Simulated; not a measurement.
# O8Na6Sb2, PBEsol: a self-consistent calculation at fixed positions

Program: an electronic-structure code (development build), plane waves with its own PAW datasets. The cell matches entry 1525240 of the Crystallography Open Database, at 1.027 times its volume per atom.

## Input

Lengths are in Å, energies in eV and positions fractional. Keys for the starting density, mixing and convergence are left out.

```yaml
crystal:
  lattice:
    - [5.845897, 0.0, 0.0]
    - [0.0, 6.652923, 0.0]
    - [-1.815456, 0.0, 5.155264]
  atoms:
    - { symbol: O, position: [0.232, 0.342, 0.471] }
    - { symbol: O, position: [0.768, 0.342, 0.029] }
    - { symbol: O, position: [0.768, 0.658, 0.529] }
    - { symbol: O, position: [0.232, 0.658, 0.971] }
    - { symbol: Na, position: [0.5, 0.394, 0.25] }
    - { symbol: Na, position: [0.5, 0.606, 0.75] }
    - { symbol: Sb, position: [0.0, 0.136, 0.25] }
    - { symbol: Sb, position: [0.0, 0.864, 0.75] }
    - { symbol: O, position: [0.203, 0.103, 0.0] }
    - { symbol: O, position: [0.797, 0.103, 0.5] }
    - { symbol: O, position: [0.797, 0.897, 0.0] }
    - { symbol: O, position: [0.203, 0.897, 0.5] }
    - { symbol: Na, position: [0.5, 0.874, 0.25] }
    - { symbol: Na, position: [0.5, 0.126, 0.75] }
    - { symbol: Na, position: [0.0, 0.619, 0.25] }
    - { symbol: Na, position: [0.0, 0.381, 0.75] }
kpoints:
  mp_grid: { grid: [3, 3, 4], shift: [0.5, 0.0, 0.0] }
magnetization:
  spin_polarized: false
scf:
  occupations: { method: fermi_dirac, width: 0.0272 }
  lower_state_search: "off"
hamiltonian:
  pseudopotentials: { kind: paw }
  xc: pbesol
basis:
  ecutwfc: 420
```

## Result

- Free energy: -26164.2613 eV per cell, -1635.2663 eV per atom (its zero depends on the PAW datasets)
- Energy extrapolated to zero smearing: -26164.2613 eV per cell
- Valence electrons: 132
- k-points at the start of the run: 14
- Spin: not polarised

Electrons near each atom are the smooth valence density's integral over a sphere (radii in Å: O 0.95, Na 1.40, Sb 1.40). The spheres may overlap, only waves up to 11 Å⁻¹ are summed, and the values aren't ionic charges.

| Atom | Electrons |
|---|---|
| O 1 | 5.64 |
| O 2 | 5.64 |
| O 3 | 5.64 |
| O 4 | 5.64 |
| Na 5 | 8.40 |
| Na 6 | 8.40 |
| Sb 7 | 13.46 |
| Sb 8 | 13.46 |
| O 9 | 5.64 |
| O 10 | 5.64 |
| O 11 | 5.64 |
| O 12 | 5.64 |
| Na 13 | 8.51 |
| Na 14 | 8.51 |
| Na 15 | 8.55 |
| Na 16 | 8.55 |

Long-wave Fourier components of the smooth valence density, as its integral over the cell times exp(-iG·r), in electrons:

| h k l | d, Å | Re | Im |
|---|---|---|---|
| 0 1 0 | 6.653 | 9.16 | 0.00 |
| 1 0 0 | 5.514 | 17.6 | 0.00 |
| 1 1 0 | 4.245 | 7.98 | 0.00 |
| 1 -1 0 | 4.245 | 7.98 | 0.00 |
| 0 1 1 | 4.075 | -7.68 | 0.00 |
| 0 1 -1 | 4.075 | 7.68 | 0.00 |
| 1 1 -1 | 3.787 | 12.4 | 0.00 |
| 1 -1 -1 | 3.787 | -12.4 | 0.00 |
| 0 2 0 | 3.326 | -1.12 | 0.00 |
| 1 1 1 | 2.930 | -0.84 | 0.00 |
| 1 -1 1 | 2.930 | 0.84 | 0.00 |
| 1 2 0 | 2.848 | -3.57 | 0.00 |
| 1 -2 0 | 2.848 | -3.57 | 0.00 |
| 0 2 1 | 2.795 | -0.73 | 0.00 |

This state isn't known to be the ground state.
